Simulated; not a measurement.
# NaCuO2, r2SCAN +U: a self-consistent calculation at fixed positions

Program: an electronic-structure code (development build), plane waves with its own PAW datasets. The cell is a known structure type with other elements put in, at an estimated volume. It was generated, and needn't be a real material.

## Input

Lengths are in Å, energies in eV and positions fractional. Keys for the starting density, mixing and convergence are left out.

```yaml
crystal:
  lattice:
    - [1.43234528, 2.48089424, 0.0]
    - [-1.43234528, 2.48089424, 0.0]
    - [0.0, -1.65392983, 5.28722299]
  atoms:
    - { symbol: Na, position: [0.0, 0.0, 0.0] }
    - { symbol: Cu, position: [0.5, 0.5, 0.5] }
    - { symbol: O, position: [0.228, 0.228, 0.684] }
    - { symbol: O, position: [0.772, 0.772, 0.316] }
kpoints:
  mp_grid: { grid: [7, 7, 4], shift: [0.0, 0.0, 0.5] }
magnetization:
  spin_polarized: false
scf:
  occupations: { method: fermi_dirac, width: 0.0242 }
  lower_state_search: "off"
hamiltonian:
  pseudopotentials: { kind: paw }
  xc: r2scan
  hubbard:
    projectors: all-electron-ortho-atomic
    sites: [{ species: Cu, l: d, u_eff: 5.13 }]
basis:
  ecutwfc: 500
```

## Result

- Free energy: -9253.6210 eV per cell, -2313.4052 eV per atom (its zero depends on the PAW datasets)
- Energy extrapolated to zero smearing: -9253.6163 eV per cell
- Valence electrons: 40
- k-points at the start of the run: 56
- Spin: not polarised

Electrons near each atom are the smooth valence density's integral over a sphere (radii in Å: Na 1.40, Cu 1.40, O 0.95). The spheres may overlap, only waves up to 11 Å⁻¹ are summed, and the values aren't ionic charges.

| Atom | Electrons |
|---|---|
| Na 1 | 8.62 |
| Cu 2 | 19.90 |
| O 3 | 5.71 |
| O 4 | 5.71 |

Eigenvalues of the Hubbard occupation matrices (for one spin):

- Cu 2 3d: 0.82 0.82 0.99 0.99 1.00

Long-wave Fourier components of the smooth valence density, as the integral over the cell of the density times exp(-iG·r), in electrons:

| h k l | d, Å | Re | Im |
|---|---|---|---|
| 0 0 1 | 5.287 | -13.7 | 0.00 |
| 0 0 2 | 2.644 | 14.3 | 0.00 |
| 0 1 0 | 2.451 | -5.94 | 0.00 |
| 1 1 -1 | 2.451 | -5.94 | 0.00 |
| 1 0 0 | 2.451 | -5.94 | 0.00 |
| 0 1 -1 | 2.368 | 11.6 | 0.00 |
| 1 0 -1 | 2.368 | 11.6 | 0.00 |
| 1 1 0 | 2.368 | 11.6 | 0.00 |
| 1 1 -2 | 2.103 | 22.9 | 0.00 |
| 0 1 1 | 2.103 | 22.9 | 0.00 |
| 1 0 1 | 2.103 | 22.9 | 0.00 |
| 0 1 -2 | 1.954 | -2.24 | 0.00 |
| 1 1 1 | 1.954 | -2.24 | 0.00 |
| 1 0 -2 | 1.954 | -2.24 | 0.00 |

This state isn't known to be the ground state.
